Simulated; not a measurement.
# Eu4Cu4, PBE: a self-consistent calculation at fixed positions

Program: an electronic-structure code (development build), plane waves with its own PAW datasets. The cell is a known structure type with other elements put in, at an estimated volume. It was generated, and needn't be a real material.

## Input

Lengths are in Å, energies in eV and positions fractional. Keys for the starting density, mixing and convergence are left out.

```yaml
crystal:
  lattice:
    - [8.15696376, 0.0, 0.0]
    - [0.0, 4.58809611, 0.0]
    - [0.0, 0.0, 6.21769933]
  atoms:
    - { symbol: Eu, position: [0.1792, 0.25, 0.1273] }
    - { symbol: Eu, position: [0.3208, 0.75, 0.6273] }
    - { symbol: Eu, position: [0.6792, 0.25, 0.3727] }
    - { symbol: Eu, position: [0.8208, 0.75, 0.8727] }
    - { symbol: Cu, position: [0.0313, 0.25, 0.6107] }
    - { symbol: Cu, position: [0.4687, 0.75, 0.1107] }
    - { symbol: Cu, position: [0.5313, 0.25, 0.8893] }
    - { symbol: Cu, position: [0.9687, 0.75, 0.3893] }
kpoints:
  mp_grid: { grid: [3, 4, 3], shift: [0.5, 0.0, 0.0] }
magnetization:
  spin_polarized: true
scf:
  occupations: { method: fermi_dirac }
hamiltonian:
  pseudopotentials: { kind: paw }
  xc: pbe
basis:
  ecutwfc: 420
```

## Result

- Free energy: -61567.6460 eV per cell, -7695.9557 eV per atom (its zero depends on the PAW datasets)
- Energy extrapolated to zero smearing: -61567.4749 eV per cell
- Valence electrons: 144
- k-points at the start of the run: 12
- Spin: collinear
- Total spin moment of the cell: about 28.5 μB

Electrons near each atom are the smooth valence density's integral over a sphere (radii in Å: Eu 1.40, Cu 1.40). The spheres may overlap, only waves up to 11 Å⁻¹ are summed, and the values aren't ionic charges. The spin moments are the program's own, from other spheres that don't overlap.

| Atom | Electrons | Spin moment, μB |
|---|---|---|
| Eu 1 | 14.74 | 6.82 |
| Eu 2 | 14.74 | 6.82 |
| Eu 3 | 14.74 | 6.82 |
| Eu 4 | 14.74 | 6.82 |
| Cu 5 | 18.30 | -0.01 |
| Cu 6 | 18.30 | -0.01 |
| Cu 7 | 18.30 | -0.01 |
| Cu 8 | 18.30 | -0.01 |

Long-wave Fourier components of the smooth valence density, as its integral over the cell times exp(-iG·r), in electrons:

| h k l | d, Å | Re | Im |
|---|---|---|---|
| 1 0 1 | 4.945 | -35.6 | 0.00 |
| 1 0 -1 | 4.945 | -35.6 | 0.00 |
| 2 0 0 | 4.079 | 30.0 | 0.00 |
| 0 1 1 | 3.692 | 8.07 | 0.00 |
| 0 1 -1 | 3.692 | -8.07 | 0.00 |
| 2 0 1 | 3.410 | -8.82 | 0.00 |
| 2 0 -1 | 3.410 | 8.82 | 0.00 |
| 1 1 1 | 3.363 | -17.6 | 0.00 |
| 1 1 -1 | 3.363 | -17.6 | 0.00 |
| 1 -1 1 | 3.363 | 17.6 | 0.00 |
| 1 -1 -1 | 3.363 | 17.6 | 0.00 |
| 0 0 2 | 3.109 | 9.27 | 0.00 |
| 2 1 0 | 3.048 | -53.1 | 0.00 |
| 2 -1 0 | 3.048 | 53.1 | 0.00 |

This state isn't known to be the ground state.
